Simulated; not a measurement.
# Te2Sm2, a composed functional: a self-consistent calculation at fixed positions

Program: an electronic-structure code (development build), plane waves with its own PAW datasets. The cell is disordered. It was generated, and needn't be a real material.

## Input

Lengths are in Å, energies in eV and positions fractional. Keys for the starting density, mixing and convergence are left out.

```yaml
crystal:
  lattice:
    - [5.312233, -0.158001, -0.20549]
    - [-0.229025, 5.103248, -0.286559]
    - [0.94678, 0.44964, 5.437858]
  atoms:
    - { symbol: Te, position: [0.451883, 0.789809, 0.730445] }
    - { symbol: Te, position: [0.300702, 0.311392, 0.04421] }
    - { symbol: Sm, position: [0.828161, 0.82632, 0.173179] }
    - { symbol: Sm, position: [0.863556, 0.322013, 0.660029] }
kpoints:
  mp_grid: { grid: [4, 4, 4], shift: [0.5, 0.5, 0.0] }
magnetization:
  spin_polarized: false
scf:
  occupations: { method: fermi_dirac }
  lower_state_search: "off"
hamiltonian:
  pseudopotentials: { kind: paw }
  xc: { exchange: { b88: 0.84, rpw86: 0.16 }, correlation: lyp }
basis:
  ecutwfc: 420
```

## Result

- Free energy: -30539.2731 eV per cell, -7634.8183 eV per atom (its zero depends on the PAW datasets)
- Energy extrapolated to zero smearing: -30538.9041 eV per cell
- Valence electrons: 64
- k-points at the start of the run: 32
- Spin: not polarised

Electrons near each atom are the smooth valence density's integral over a sphere (radii in Å: Te 1.40, Sm 1.40). The spheres may overlap, only waves up to 11 Å⁻¹ are summed, and the values aren't ionic charges.

| Atom | Electrons |
|---|---|
| Te 1 | 14.17 |
| Te 2 | 14.15 |
| Sm 3 | 13.66 |
| Sm 4 | 13.68 |

Long-wave Fourier components of the smooth valence density, as the integral over the cell of the density times exp(-iG·r), in electrons:

| h k l | d, Å | Re | Im |
|---|---|---|---|
| 0 0 1 | 5.489 | 10.3 | 9.08 |
| 1 0 0 | 5.258 | -2.65 | 4.11 |
| 0 1 0 | 5.101 | -1.35 | 0.37 |
| 1 0 1 | 4.075 | -1.63 | -19.0 |
| 1 -1 0 | 3.807 | 5.73 | 13.0 |
| 0 1 1 | 3.790 | 2.80 | -6.27 |
| 0 1 -1 | 3.685 | -2.16 | 2.12 |
| 1 0 -1 | 3.569 | -4.86 | -1.47 |
| 1 1 0 | 3.531 | -9.41 | -4.77 |
| 1 -1 1 | 3.244 | 9.03 | -25.6 |
| 1 1 1 | 3.127 | 13.6 | 25.2 |
| 1 -1 -1 | 3.024 | 28.2 | 20.9 |
| 1 1 -1 | 2.833 | -33.4 | 4.68 |
| 0 0 2 | 2.744 | -8.96 | -20.4 |

A later search on this cell and these settings reached a state 1.5 meV per atom lower, so the state above isn't the ground state. Spin polarisation was switched off, and a magnetic state may lie much lower.
